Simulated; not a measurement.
# Ca4Au12, PBE: a self-consistent calculation at fixed positions

Program: an electronic-structure code (development build), plane waves with its own PAW datasets. The cell is a known structure type with other elements put in, then strained and with its atoms displaced. It was generated, and needn't be a real material.

## Input

Lengths are in Å, energies in eV and positions fractional. Keys for the starting density, mixing and convergence are left out.

```yaml
crystal:
  lattice:
    - [3.050918, 5.287761, 0.008856]
    - [-3.064826, 5.295791, 0.001831]
    - [0.01156, 0.010154, 10.067016]
  atoms:
    - { symbol: Ca, position: [0.021397, 0.964926, 0.020429] }
    - { symbol: Ca, position: [0.979156, 0.00239, 0.513084] }
    - { symbol: Ca, position: [0.356749, 0.36462, 0.232544] }
    - { symbol: Ca, position: [0.681956, 0.656496, 0.76113] }
    - { symbol: Au, position: [0.853553, 0.83319, 0.203563] }
    - { symbol: Au, position: [0.204615, 0.631688, 0.754699] }
    - { symbol: Au, position: [0.353839, 0.811713, 0.276257] }
    - { symbol: Au, position: [0.197456, 0.085395, 0.784656] }
    - { symbol: Au, position: [0.834126, 0.358129, 0.257614] }
    - { symbol: Au, position: [0.640009, 0.194947, 0.750679] }
    - { symbol: Au, position: [0.448456, 0.505938, 0.011311] }
    - { symbol: Au, position: [0.537416, 0.006281, 0.50711] }
    - { symbol: Au, position: [0.993507, 0.481466, 0.977094] }
    - { symbol: Au, position: [0.49251, 0.543498, 0.491948] }
    - { symbol: Au, position: [0.507684, 0.023504, 0.023135] }
    - { symbol: Au, position: [0.968845, 0.529098, 0.539533] }
kpoints:
  mp_grid: { grid: [4, 4, 2], shift: [0.0, 0.0, 0.0] }
magnetization:
  spin_polarized: false
scf:
  occupations: { method: fermi_dirac }
  lower_state_search: "off"
hamiltonian:
  pseudopotentials: { kind: paw }
  xc: pbe
basis:
  ecutwfc: 420
```

## Result

- Free energy: -165064.4094 eV per cell, -10316.5256 eV per atom (its zero depends on the PAW datasets)
- Energy extrapolated to zero smearing: -165064.2886 eV per cell
- Valence electrons: 268
- k-points at the start of the run: 20
- Spin: not polarised

Electrons near each atom are the smooth valence density's integral over a sphere (radii in Å: Ca 1.40, Au 1.40). The spheres may overlap, only waves up to 11 Å⁻¹ are summed, and the values aren't ionic charges.

| Atom | Electrons |
|---|---|
| Ca 1 | 8.79 |
| Ca 2 | 8.56 |
| Ca 3 | 8.70 |
| Ca 4 | 8.65 |
| Au 5 | 17.94 |
| Au 6 | 17.87 |
| Au 7 | 17.85 |
| Au 8 | 17.83 |
| Au 9 | 17.76 |
| Au 10 | 17.81 |
| Au 11 | 17.90 |
| Au 12 | 17.79 |
| Au 13 | 17.84 |
| Au 14 | 17.85 |
| Au 15 | 17.90 |
| Au 16 | 17.82 |

Long-wave Fourier components of the smooth valence density, as its integral over the cell times exp(-iG·r), in electrons:

| h k l | d, Å | Re | Im |
|---|---|---|---|
| 0 0 1 | 10.067 | 7.71 | 3.24 |
| 0 1 0 | 5.301 | -12.9 | 10.1 |
| 1 1 0 | 5.292 | -1.05 | 6.20 |
| 1 0 0 | 5.289 | -16.1 | -0.91 |
| 0 0 2 | 5.034 | 1.39 | -7.92 |
| 0 1 -1 | 4.692 | -11.7 | -6.64 |
| 0 1 1 | 4.689 | 15.6 | -8.34 |
| 1 0 1 | 4.688 | 21.4 | -7.70 |
| 1 1 1 | 4.688 | -15.7 | 4.63 |
| 1 1 -1 | 4.680 | 6.55 | 12.7 |
| 1 0 -1 | 4.676 | -10.5 | -12.5 |
| 0 1 -2 | 3.652 | -17.6 | 3.60 |
| 1 0 2 | 3.652 | -0.07 | 0.88 |
| 1 1 2 | 3.651 | -4.05 | 16.5 |

This state isn't known to be the ground state.
